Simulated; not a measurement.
# ZrSbNi2, r2SCAN: a self-consistent calculation at fixed positions

Program: an electronic-structure code (development build), plane waves with its own PAW datasets. The cell is a known structure type with other elements put in, then strained and with its atoms displaced. It was generated, and needn't be a real material.

## Input

Lengths are in Å, energies in eV and positions fractional. Keys for the starting density, mixing and convergence are left out.

```yaml
crystal:
  lattice:
    - [0.101851, 3.338262, 3.363372]
    - [3.383726, 0.058734, 3.406489]
    - [3.319663, 3.317315, 0.122797]
  atoms:
    - { symbol: Zr, position: [0.472322, 0.458137, 0.47557] }
    - { symbol: Sb, position: [0.942381, 0.933421, 0.075295] }
    - { symbol: Ni, position: [0.18886, 0.310873, 0.270484] }
    - { symbol: Ni, position: [0.807513, 0.686556, 0.722725] }
kpoints:
  mp_grid: { grid: [5, 5, 5], shift: [0.5, 0.0, 0.5] }
magnetization:
  spin_polarized: false
scf:
  occupations: { method: fermi_dirac }
  lower_state_search: "off"
hamiltonian:
  pseudopotentials: { kind: paw }
  xc: r2scan
basis:
  ecutwfc: 500
```

## Result

- Free energy: -22385.2030 eV per cell, -5596.3008 eV per atom (its zero depends on the PAW datasets)
- Energy extrapolated to zero smearing: -22385.1682 eV per cell
- Valence electrons: 63
- k-points at the start of the run: 63
- Spin: not polarised

Electrons near each atom are the smooth valence density's integral over a sphere (radii in Å: Zr 1.40, Sb 1.40, Ni 1.38). The spheres may overlap, only waves up to 11 Å⁻¹ are summed, and the values aren't ionic charges.

| Atom | Electrons |
|---|---|
| Zr 1 | 10.00 |
| Sb 2 | 13.20 |
| Ni 3 | 17.72 |
| Ni 4 | 17.69 |

Long-wave Fourier components of the smooth valence density, as the integral over the cell of the density times exp(-iG·r), in electrons:

| h k l | d, Å | Re | Im |
|---|---|---|---|
| 1 1 1 | 3.928 | 8.99 | -0.85 |
| 0 1 0 | 3.836 | -9.10 | 2.25 |
| 1 0 0 | 3.770 | 13.5 | 2.54 |
| 0 0 1 | 3.739 | -2.46 | -5.98 |
| 1 1 0 | 3.320 | -15.9 | 9.06 |
| 1 0 1 | 3.298 | -12.2 | 0.16 |
| 0 1 1 | 3.297 | -8.98 | 1.45 |
| 1 2 1 | 2.400 | 28.6 | 8.95 |
| 2 1 1 | 2.368 | 31.8 | 8.42 |
| 1 1 2 | 2.344 | 32.4 | 3.07 |
| 1 -1 0 | 2.320 | 27.9 | -0.67 |
| 0 1 -1 | 2.312 | 31.2 | 5.43 |
| 1 0 -1 | 2.283 | 28.6 | 4.86 |
| 2 2 1 | 2.043 | -2.83 | 2.27 |

This state isn't known to be the ground state. Spin polarisation was switched off, and a magnetic state may lie much lower.
